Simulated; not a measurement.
# Dy8Na2B2, PBE: a self-consistent calculation at fixed positions

Program: an electronic-structure code (development build), plane waves with its own PAW datasets. The cell is a known structure type with other elements put in, at an estimated volume. It was generated, and needn't be a real material.

## Input

Lengths are in Å, energies in eV and positions fractional. Keys for the starting density, mixing and convergence are left out.

```yaml
crystal:
  lattice:
    - [0.0, 6.75695, 0.0]
    - [6.75695, 0.0, 0.0]
    - [3.378475, 3.378475, -6.283724]
  atoms:
    - { symbol: Dy, position: [0.812, 0.312, 0.73], spin: 5.0 }
    - { symbol: Dy, position: [0.312, 0.458, 0.73], spin: 5.0 }
    - { symbol: Dy, position: [0.458, 0.958, 0.73], spin: 5.0 }
    - { symbol: Dy, position: [0.958, 0.812, 0.73], spin: 5.0 }
    - { symbol: Dy, position: [0.688, 0.542, 0.27], spin: 5.0 }
    - { symbol: Dy, position: [0.188, 0.688, 0.27], spin: 5.0 }
    - { symbol: Dy, position: [0.042, 0.188, 0.27], spin: 5.0 }
    - { symbol: Dy, position: [0.542, 0.042, 0.27], spin: 5.0 }
    - { symbol: Na, position: [0.25, 0.25, 0.5] }
    - { symbol: Na, position: [0.75, 0.75, 0.5] }
    - { symbol: B, position: [0.5, 0.0, 0.0] }
    - { symbol: B, position: [0.0, 0.5, 0.0] }
kpoints:
  mp_grid: { grid: [3, 3, 3], shift: [0.0, 0.0, 0.5] }
magnetization:
  spin_polarized: true
scf:
  occupations: { method: fermi_dirac }
hamiltonian:
  pseudopotentials: { kind: paw }
  xc: pbe
basis:
  ecutwfc: 420
```

## Result

- Free energy: -88119.1703 eV per cell, -7343.2642 eV per atom (its zero depends on the PAW datasets)
- Energy extrapolated to zero smearing: -88118.5231 eV per cell
- Valence electrons: 184
- k-points at the start of the run: 6
- Spin: collinear
- Total spin moment of the cell: about 38.7 μB

Electrons near each atom are the smooth valence density's integral over a sphere (radii in Å: Dy 1.40, Na 1.40, B 1.15). The spheres may overlap, only waves up to 11 Å⁻¹ are summed, and the values aren't ionic charges. The spin moments are the program's own, from other spheres that don't overlap.

| Atom | Electrons | Spin moment, μB |
|---|---|---|
| Dy 1 | 17.97 | 4.62 |
| Dy 2 | 17.97 | 4.62 |
| Dy 3 | 17.97 | 4.62 |
| Dy 4 | 17.97 | 4.62 |
| Dy 5 | 17.97 | 4.62 |
| Dy 6 | 17.97 | 4.62 |
| Dy 7 | 17.97 | 4.62 |
| Dy 8 | 17.97 | 4.62 |
| Na 9 | 8.81 | 0.02 |
| Na 10 | 8.81 | 0.02 |
| B 11 | 2.76 | -0.06 |
| B 12 | 2.76 | -0.06 |

Long-wave Fourier components of the smooth valence density, as its integral over the cell times exp(-iG·r), in electrons:

| h k l | d, Å | Re | Im |
|---|---|---|---|
| 0 0 1 | 6.284 | -28.8 | 0.00 |
| 1 1 1 | 4.778 | -14.7 | 0.00 |
| 1 -1 0 | 4.778 | -14.7 | 0.00 |
| 1 1 0 | 3.803 | -15.4 | 0.00 |
| 1 1 2 | 3.803 | -15.4 | 0.00 |
| 1 -1 1 | 3.803 | -15.4 | 0.00 |
| 1 -1 -1 | 3.803 | -15.4 | 0.00 |
| 0 2 1 | 3.378 | -48.5 | 0.00 |
| 2 0 1 | 3.378 | -48.5 | 0.00 |
| 0 0 2 | 3.142 | -83.6 | 0.00 |
| 0 2 0 | 2.976 | -2.34 | 0.00 |
| 0 2 2 | 2.976 | -2.34 | 0.00 |
| 2 0 0 | 2.976 | -2.34 | 0.00 |
| 2 0 2 | 2.976 | -2.34 | 0.00 |

A later search on this cell and these settings reached a state 14 meV per atom lower, so the state above isn't the ground state. An open f shell has many self-consistent states, and a run often ends in a higher one.
